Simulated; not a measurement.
# B7, r2SCAN: a self-consistent calculation at fixed positions

Program: an electronic-structure code (development build), plane waves with its own PAW datasets. The cell is disordered. It was generated, and needn't be a real material.

## Input

Lengths are in Å, energies in eV and positions fractional. Keys for the starting density, mixing and convergence are left out.

```yaml
crystal:
  lattice:
    - [3.952923, 0.503105, -0.588076]
    - [0.574473, 4.23263, 0.239517]
    - [-0.568438, -0.301683, 3.533179]
  atoms:
    - { symbol: B, position: [0.870889, 0.086441, 0.551982] }
    - { symbol: B, position: [0.582818, 0.84797, 0.113437] }
    - { symbol: B, position: [0.06822, 0.479869, 0.381672] }
    - { symbol: B, position: [0.386614, 0.037342, 0.561047] }
    - { symbol: B, position: [0.069773, 0.86481, 0.081986] }
    - { symbol: B, position: [0.627098, 0.562111, 0.565408] }
    - { symbol: B, position: [0.636533, 0.294863, 0.013884] }
kpoints:
  mp_grid: { grid: [5, 4, 5], shift: [0.5, 0.5, 0.0] }
magnetization:
  spin_polarized: false
scf:
  occupations: { method: fermi_dirac }
  lower_state_search: "off"
hamiltonian:
  pseudopotentials: { kind: paw }
  xc: r2scan
basis:
  ecutwfc: 500
```

## Result

- Free energy: -1085.3283 eV per cell, -155.0469 eV per atom (its zero depends on the PAW datasets)
- Energy extrapolated to zero smearing: -1085.2942 eV per cell
- Valence electrons: 21
- k-points at the start of the run: 50
- Spin: not polarised

Electrons near each atom are the smooth valence density's integral over a sphere (radii in Å: B 1.15). The spheres may overlap, only waves up to 11 Å⁻¹ are summed, and the values aren't ionic charges.

| Atom | Electrons |
|---|---|
| B 1 | 2.84 |
| B 2 | 2.87 |
| B 3 | 2.62 |
| B 4 | 2.91 |
| B 5 | 2.74 |
| B 6 | 2.73 |
| B 7 | 2.72 |

Long-wave Fourier components of the smooth valence density, as its integral over the cell times exp(-iG·r), in electrons:

| h k l | d, Å | Re | Im |
|---|---|---|---|
| 0 1 0 | 4.144 | 1.70 | 0.21 |
| 1 0 0 | 3.714 | -0.81 | 2.02 |
| 0 0 1 | 3.413 | -1.41 | -1.20 |
| 1 1 0 | 3.178 | 0.55 | -0.61 |
| 1 0 -1 | 3.017 | -0.12 | 1.44 |
| 0 1 1 | 2.674 | 1.48 | 1.09 |
| 1 1 -1 | 2.667 | 0.68 | 0.41 |
| 0 1 -1 | 2.597 | -0.24 | 0.48 |
| 1 -1 0 | 2.481 | -0.65 | -0.49 |
| 1 -1 -1 | 2.261 | -0.61 | -1.26 |
| 1 0 1 | 2.199 | -0.51 | -0.30 |
| 1 1 1 | 2.089 | 1.04 | 1.09 |
| 0 2 0 | 2.072 | 0.92 | 0.35 |
| 1 2 0 | 2.033 | 0.59 | -0.31 |

This state isn't known to be the ground state.
